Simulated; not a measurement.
# CsF6Sc, r2SCAN: a self-consistent calculation at fixed positions

Program: an electronic-structure code (development build), plane waves with its own PAW datasets. The cell is a known structure type with other elements put in, then strained and with its atoms displaced. It was generated, and needn't be a real material.

## Input

Lengths are in Å, energies in eV and positions fractional. Keys for the starting density, mixing and convergence are left out.

```yaml
crystal:
  lattice:
    - [5.199616, -0.018207, 0.045393]
    - [-0.516488, 5.085452, -0.032559]
    - [-0.451514, -0.565207, 5.051611]
  atoms:
    - { symbol: Cs, position: [0.553964, 0.510923, 0.537044] }
    - { symbol: F, position: [0.673509, 0.806337, 0.077164] }
    - { symbol: F, position: [0.100124, 0.677261, 0.840234] }
    - { symbol: F, position: [0.775197, 0.082651, 0.673887] }
    - { symbol: F, position: [0.35358, 0.191948, 0.907923] }
    - { symbol: F, position: [0.915928, 0.317587, 0.215901] }
    - { symbol: F, position: [0.187079, 0.894933, 0.280752] }
    - { symbol: Sc, position: [0.002395, 0.012301, 0.014473] }
kpoints:
  mp_grid: { grid: [4, 4, 4], shift: [0.5, 0.0, 0.5] }
magnetization:
  spin_polarized: false
scf:
  occupations: { method: fermi_dirac }
  lower_state_search: "off"
hamiltonian:
  pseudopotentials: { kind: paw }
  xc: r2scan
basis:
  ecutwfc: 500
```

## Result

- Free energy: -12688.1214 eV per cell, -1586.0152 eV per atom (its zero depends on the PAW datasets)
- Energy extrapolated to zero smearing: -12687.9041 eV per cell
- Valence electrons: 62
- k-points at the start of the run: 32
- Spin: not polarised

Electrons near each atom are the smooth valence density's integral over a sphere (radii in Å: Cs 1.40, F 0.96, Sc 1.40). The spheres may overlap, only waves up to 11 Å⁻¹ are summed, and the values aren't ionic charges.

| Atom | Electrons |
|---|---|
| Cs 1 | 6.66 |
| F 2 | 6.61 |
| F 3 | 6.60 |
| F 4 | 6.59 |
| F 5 | 6.57 |
| F 6 | 6.67 |
| F 7 | 6.69 |
| Sc 8 | 10.71 |

Long-wave Fourier components of the smooth valence density, as its integral over the cell times exp(-iG·r), in electrons:

| h k l | d, Å | Re | Im |
|---|---|---|---|
| 1 0 0 | 5.149 | 10.4 | 2.32 |
| 0 0 1 | 5.052 | 14.5 | -0.42 |
| 0 1 0 | 5.049 | 12.4 | 0.45 |
| 1 -1 0 | 3.830 | 4.83 | -0.86 |
| 0 1 -1 | 3.800 | 7.97 | 3.16 |
| 1 0 -1 | 3.784 | 8.62 | 1.04 |
| 1 0 1 | 3.452 | 7.84 | -7.97 |
| 1 1 0 | 3.416 | 9.29 | 0.35 |
| 0 1 1 | 3.379 | 10.6 | 0.67 |
| 1 -1 1 | 3.083 | 6.90 | -1.20 |
| 1 1 -1 | 3.033 | 9.77 | 3.25 |
| 1 -1 -1 | 3.023 | 6.54 | -1.13 |
| 1 1 1 | 2.662 | -22.7 | -0.43 |
| 2 0 0 | 2.575 | -1.31 | -3.09 |

This state isn't known to be the ground state.
